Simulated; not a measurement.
# Pb4O4H4Si4, PBE: a self-consistent calculation at fixed positions

Program: an electronic-structure code (development build), plane waves with its own PAW datasets. The cell is a known structure type with other elements put in, at an estimated volume. It was generated, and needn't be a real material.

## Input

Lengths are in Å, energies in eV and positions fractional. Keys for the starting density, mixing and convergence are left out.

```yaml
crystal:
  lattice:
    - [9.177095, 0.0, 0.0]
    - [0.0, 3.804085, 0.0]
    - [0.0, 0.0, 6.728564]
  atoms:
    - { symbol: Pb, position: [0.0877, 0.25, 0.79736] }
    - { symbol: Pb, position: [0.4123, 0.25, 0.29736] }
    - { symbol: Pb, position: [0.5877, 0.75, 0.70264] }
    - { symbol: Pb, position: [0.9123, 0.75, 0.20264] }
    - { symbol: O, position: [0.0422, 0.25, 0.1223] }
    - { symbol: O, position: [0.4578, 0.25, 0.6223] }
    - { symbol: O, position: [0.5422, 0.75, 0.3777] }
    - { symbol: O, position: [0.9578, 0.75, 0.8777] }
    - { symbol: H, position: [0.11, 0.25, 0.223] }
    - { symbol: H, position: [0.39, 0.25, 0.723] }
    - { symbol: H, position: [0.61, 0.75, 0.277] }
    - { symbol: H, position: [0.89, 0.75, 0.777] }
    - { symbol: Si, position: [0.8202, 0.25, 0.5564] }
    - { symbol: Si, position: [0.6798, 0.25, 0.0564] }
    - { symbol: Si, position: [0.3202, 0.75, 0.9436] }
    - { symbol: Si, position: [0.1798, 0.75, 0.4436] }
kpoints:
  mp_grid: { grid: [2, 5, 3], shift: [0.5, 0.5, 0.0] }
magnetization:
  spin_polarized: false
scf:
  occupations: { method: gaussian, width: 0.0127 }
  lower_state_search: "off"
hamiltonian:
  pseudopotentials: { kind: paw }
  xc: pbe
basis:
  ecutwfc: 420
```

## Result

- Free energy: -52490.5459 eV per cell, -3280.6591 eV per atom (its zero depends on the PAW datasets)
- Energy extrapolated to zero smearing: -52490.5449 eV per cell
- Valence electrons: 100
- k-points at the start of the run: 6
- Spin: not polarised

Electrons near each atom are the smooth valence density's integral over a sphere (radii in Å: Pb 1.40, O 0.95, H 0.66, Si 1.40). The spheres may overlap, only waves up to 11 Å⁻¹ are summed, and the values aren't ionic charges.

| Atom | Electrons |
|---|---|
| Pb 1 | 12.08 |
| Pb 2 | 12.08 |
| Pb 3 | 12.08 |
| Pb 4 | 12.08 |
| O 5 | 5.94 |
| O 6 | 5.94 |
| O 7 | 5.94 |
| O 8 | 5.94 |
| H 9 | 1.20 |
| H 10 | 1.20 |
| H 11 | 1.20 |
| H 12 | 1.20 |
| Si 13 | 2.89 |
| Si 14 | 2.89 |
| Si 15 | 2.89 |
| Si 16 | 2.89 |

Long-wave Fourier components of the smooth valence density, as its integral over the cell times exp(-iG·r), in electrons:

| h k l | d, Å | Re | Im |
|---|---|---|---|
| 1 0 1 | 5.426 | 22.4 | 0.00 |
| 1 0 -1 | 5.426 | 22.4 | 0.00 |
| 2 0 0 | 4.588 | 31.6 | 0.00 |
| 2 0 1 | 3.791 | 19.9 | 0.00 |
| 2 0 -1 | 3.791 | -19.9 | 0.00 |
| 1 1 0 | 3.514 | -19.3 | 0.00 |
| 1 -1 0 | 3.514 | 19.3 | 0.00 |
| 0 0 2 | 3.364 | -25.3 | 0.00 |
| 1 0 2 | 3.159 | 6.60 | 0.00 |
| 1 0 -2 | 3.159 | -6.60 | 0.00 |
| 1 1 1 | 3.115 | 12.0 | 0.00 |
| 1 1 -1 | 3.115 | -12.0 | 0.00 |
| 1 -1 1 | 3.115 | -12.0 | 0.00 |
| 1 -1 -1 | 3.115 | 12.0 | 0.00 |

This state isn't known to be the ground state.
